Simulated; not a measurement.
# Sn2P2O6H2, PBE: a self-consistent calculation at fixed positions

Program: an electronic-structure code (development build), plane waves with its own PAW datasets. The cell is strained, with displaced atoms. It was generated, and needn't be a real material.

## Input

Lengths are in Å, energies in eV and positions fractional. Keys for the starting density, mixing and convergence are left out.

```yaml
crystal:
  lattice:
    - [4.585689, -0.070143, 3.813752]
    - [3.562007, -6.121504, 0.006125]
    - [2.392326, -0.013527, -3.8474]
  atoms:
    - { symbol: Sn, position: [0.757682, 0.255809, 0.853933] }
    - { symbol: Sn, position: [0.058245, 0.721548, 0.557899] }
    - { symbol: P, position: [0.372713, 0.259896, 0.297744] }
    - { symbol: P, position: [0.700137, 0.714765, 0.054847] }
    - { symbol: O, position: [0.604256, 0.179911, 0.191496] }
    - { symbol: O, position: [0.742609, 0.853299, 0.837547] }
    - { symbol: O, position: [0.137087, 0.453987, 0.952726] }
    - { symbol: O, position: [0.5936, 0.551804, 0.887342] }
    - { symbol: O, position: [0.379544, 0.392332, 0.490829] }
    - { symbol: O, position: [0.789746, 0.586467, 0.402145] }
    - { symbol: H, position: [0.260469, 0.142126, 0.39143] }
    - { symbol: H, position: [0.388769, 0.866198, 0.013428] }
kpoints:
  mp_grid: { grid: [4, 3, 4], shift: [0.5, 0.5, 0.0] }
magnetization:
  spin_polarized: false
scf:
  occupations: { method: fermi_dirac, width: 0.0145 }
  lower_state_search: "off"
hamiltonian:
  pseudopotentials: { kind: paw }
  xc: pbe
basis:
  ecutwfc: 420
```

## Result

- Free energy: -16993.4538 eV per cell, -1416.1211 eV per atom (its zero depends on the PAW datasets)
- Energy extrapolated to zero smearing: -16993.4538 eV per cell
- Valence electrons: 76
- k-points at the start of the run: 24
- Spin: not polarised

Electrons near each atom are the smooth valence density's integral over a sphere (radii in Å: Sn 1.40, P 1.39, O 0.95, H 0.66). The spheres may overlap, only waves up to 11 Å⁻¹ are summed, and the values aren't ionic charges.

| Atom | Electrons |
|---|---|
| Sn 1 | 12.49 |
| Sn 2 | 12.11 |
| P 3 | 8.80 |
| P 4 | 9.07 |
| O 5 | 6.04 |
| O 6 | 6.12 |
| O 7 | 5.76 |
| O 8 | 5.75 |
| O 9 | 5.99 |
| O 10 | 5.89 |
| H 11 | 0.86 |
| H 12 | 0.64 |

Long-wave Fourier components of the smooth valence density, as its integral over the cell times exp(-iG·r), in electrons:

| h k l | d, Å | Re | Im |
|---|---|---|---|
| 0 1 0 | 6.078 | -16.6 | -1.28 |
| 1 1 0 | 5.365 | -0.24 | 18.1 |
| 1 0 0 | 5.262 | -1.32 | 15.8 |
| 0 1 1 | 4.223 | -1.92 | -11.9 |
| 0 0 1 | 4.197 | 2.88 | 8.87 |
| 1 0 -1 | 3.836 | -0.50 | 6.60 |
| 1 2 0 | 3.380 | 3.25 | -9.36 |
| 1 1 1 | 3.358 | 2.27 | -1.60 |
| 1 -1 0 | 3.304 | -1.83 | -8.66 |
| 1 1 -1 | 3.255 | 1.33 | -17.3 |
| 1 -1 -1 | 3.232 | 1.98 | 17.6 |
| 0 2 0 | 3.039 | -12.8 | -1.60 |
| 0 2 1 | 3.022 | -4.22 | 0.34 |
| 0 1 -1 | 2.994 | 6.14 | -6.47 |

This state isn't known to be the ground state.
